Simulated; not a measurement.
# I4InRb, a composed functional: a self-consistent calculation at fixed positions

Program: an electronic-structure code (development build), plane waves with its own PAW datasets. The cell is a known structure type with other elements put in, then strained and with its atoms displaced. It was generated, and needn't be a real material.

## Input

Lengths are in Å, energies in eV and positions fractional. Keys for the starting density, mixing and convergence are left out.

```yaml
crystal:
  lattice:
    - [-0.016582, 6.544173, 0.017077]
    - [6.537767, -0.016582, -0.021682]
    - [3.280949, 3.247762, -6.06121]
  atoms:
    - { symbol: I, position: [0.614208, 0.62033, 0.259727] }
    - { symbol: I, position: [0.35293, 0.8932, 0.759811] }
    - { symbol: I, position: [0.164335, 0.133559, 0.245602] }
    - { symbol: I, position: [0.894883, 0.328827, 0.747807] }
    - { symbol: In, position: [0.784448, 0.228639, 0.500774] }
    - { symbol: Rb, position: [0.529545, 0.516916, 0.959403] }
kpoints:
  mp_grid: { grid: [2, 2, 2], shift: [0, 0, 0] }
magnetization:
  spin_polarized: false
scf:
  occupations: { method: methfessel_paxton, width: 0.0217 }
hamiltonian:
  pseudopotentials: { kind: paw }
  xc:
    exchange: pbe
    correlation: pbe
    exx: { coeff: 0.225, omega: 0.122 }
basis:
  ecutwfc: 420
```

## Result

The hybrid ran on the mesh above. Its free energy and density were then corrected to a 3×3×3 mesh, by adding the change that a PBE run showed between the two meshes.

- Free energy: -38941.4684 eV per cell, -6490.2447 eV per atom (its zero depends on the PAW datasets)
- Valence electrons: 90
- k-points at the start of the run: 8
- Spin: not polarised

Electrons near each atom are the smooth valence density's integral over a sphere (radii in Å: I 1.40, In 1.40, Rb 1.40). The spheres may overlap, only waves up to 11 Å⁻¹ are summed, and the values aren't ionic charges.

| Atom | Electrons |
|---|---|
| I 1 | 15.13 |
| I 2 | 15.16 |
| I 3 | 15.19 |
| I 4 | 15.21 |
| In 5 | 11.37 |
| Rb 6 | 7.75 |

Long-wave Fourier components of the smooth valence density, as its integral over the cell times exp(-iG·r), in electrons:

| h k l | d, Å | Re | Im |
|---|---|---|---|
| 0 0 1 | 6.059 | -3.88 | 1.83 |
| 1 0 0 | 5.771 | -5.39 | 6.14 |
| 0 1 1 | 5.770 | -3.60 | 14.8 |
| 1 0 1 | 5.745 | -9.33 | -6.49 |
| 0 1 0 | 5.738 | -1.89 | -14.4 |
| 1 -1 0 | 4.637 | -1.58 | 2.87 |
| 1 1 1 | 4.613 | -3.17 | 5.65 |
| 1 -1 -1 | 3.697 | 15.9 | 40.9 |
| 1 1 2 | 3.672 | 15.8 | 46.9 |
| 1 1 0 | 3.669 | 13.5 | -48.8 |
| 1 -1 1 | 3.667 | 8.73 | -48.1 |
| 0 1 2 | 3.446 | -8.81 | -6.54 |
| 1 0 -1 | 3.445 | -5.84 | -12.0 |
| 1 0 2 | 3.429 | -2.39 | 8.22 |

This state isn't known to be the ground state.
